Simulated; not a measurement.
# Nd2F2O2, PBE0: a self-consistent calculation at fixed positions

Program: an electronic-structure code (development build), plane waves with its own PAW datasets. The cell is a known structure type with other elements put in, at an estimated volume. It was generated, and needn't be a real material.

## Input

Lengths are in Å, energies in eV and positions fractional. Keys for the starting density, mixing and convergence are left out.

```yaml
crystal:
  lattice:
    - [3.863001, 0.0, 0.0]
    - [-1.9315, 3.345458, 0.0]
    - [-1.9315, 1.115153, 6.40612]
  atoms:
    - { symbol: Nd, position: [0.2412, 0.7588, 0.7236], spin: 3.0 }
    - { symbol: Nd, position: [0.7588, 0.2412, 0.2764], spin: -3.0 }
    - { symbol: F, position: [0.372, 0.628, 0.116] }
    - { symbol: F, position: [0.628, 0.372, 0.884] }
    - { symbol: O, position: [0.117, 0.883, 0.351] }
    - { symbol: O, position: [0.883, 0.117, 0.649] }
kpoints:
  mp_grid: { grid: [6, 6, 3], shift: [0, 0, 0] }
magnetization:
  spin_polarized: true
scf:
  occupations: { method: fermi_dirac }
hamiltonian:
  pseudopotentials: { kind: paw }
  xc: pbe0
basis:
  ecutwfc: 420
```

## Result

- Free energy: -17428.9500 eV per cell, -2904.8250 eV per atom (its zero depends on the PAW datasets)
- Energy extrapolated to zero smearing: -17428.9500 eV per cell
- Valence electrons: 54
- k-points at the start of the run: 34
- Spin: collinear
- Total spin moment of the cell: about 0.0 μB

Electrons near each atom are the smooth valence density's integral over a sphere (radii in Å: Nd 1.40, F 0.96, O 0.95). The spheres may overlap, only waves up to 11 Å⁻¹ are summed, and the values aren't ionic charges. The spin moments are the program's own, from other spheres that don't overlap.

| Atom | Electrons | Spin moment, μB |
|---|---|---|
| Nd 1 | 11.58 | 2.88 |
| Nd 2 | 11.58 | -2.88 |
| F 3 | 6.79 | 0.00 |
| F 4 | 6.79 | 0.00 |
| O 5 | 5.80 | 0.01 |
| O 6 | 5.80 | -0.01 |

Long-wave Fourier components of the smooth valence density, as its integral over the cell times exp(-iG·r), in electrons:

| h k l | d, Å | Re | Im |
|---|---|---|---|
| 0 0 1 | 6.406 | -0.63 | 0.00 |
| 1 0 0 | 3.296 | 0.08 | 0.00 |
| 0 1 0 | 3.296 | 0.08 | 0.00 |
| 1 -1 -1 | 3.296 | 0.08 | 0.00 |
| 0 0 2 | 3.203 | -15.0 | 0.00 |
| 1 0 -1 | 3.159 | -13.4 | 0.00 |
| 0 1 1 | 3.159 | -13.4 | 0.00 |
| 1 -1 0 | 3.159 | -13.4 | 0.00 |
| 0 1 -1 | 2.745 | -7.68 | 0.00 |
| 1 0 1 | 2.745 | -7.68 | 0.00 |
| 1 -1 -2 | 2.745 | -7.68 | 0.00 |
| 0 1 2 | 2.523 | 2.24 | 0.00 |
| 1 0 -2 | 2.523 | 2.24 | 0.00 |
| 1 -1 1 | 2.523 | 2.24 | 0.00 |

This state isn't known to be the ground state. A hybrid can settle in a wrong state on a partly filled d or f shell, so these values are doubtful.
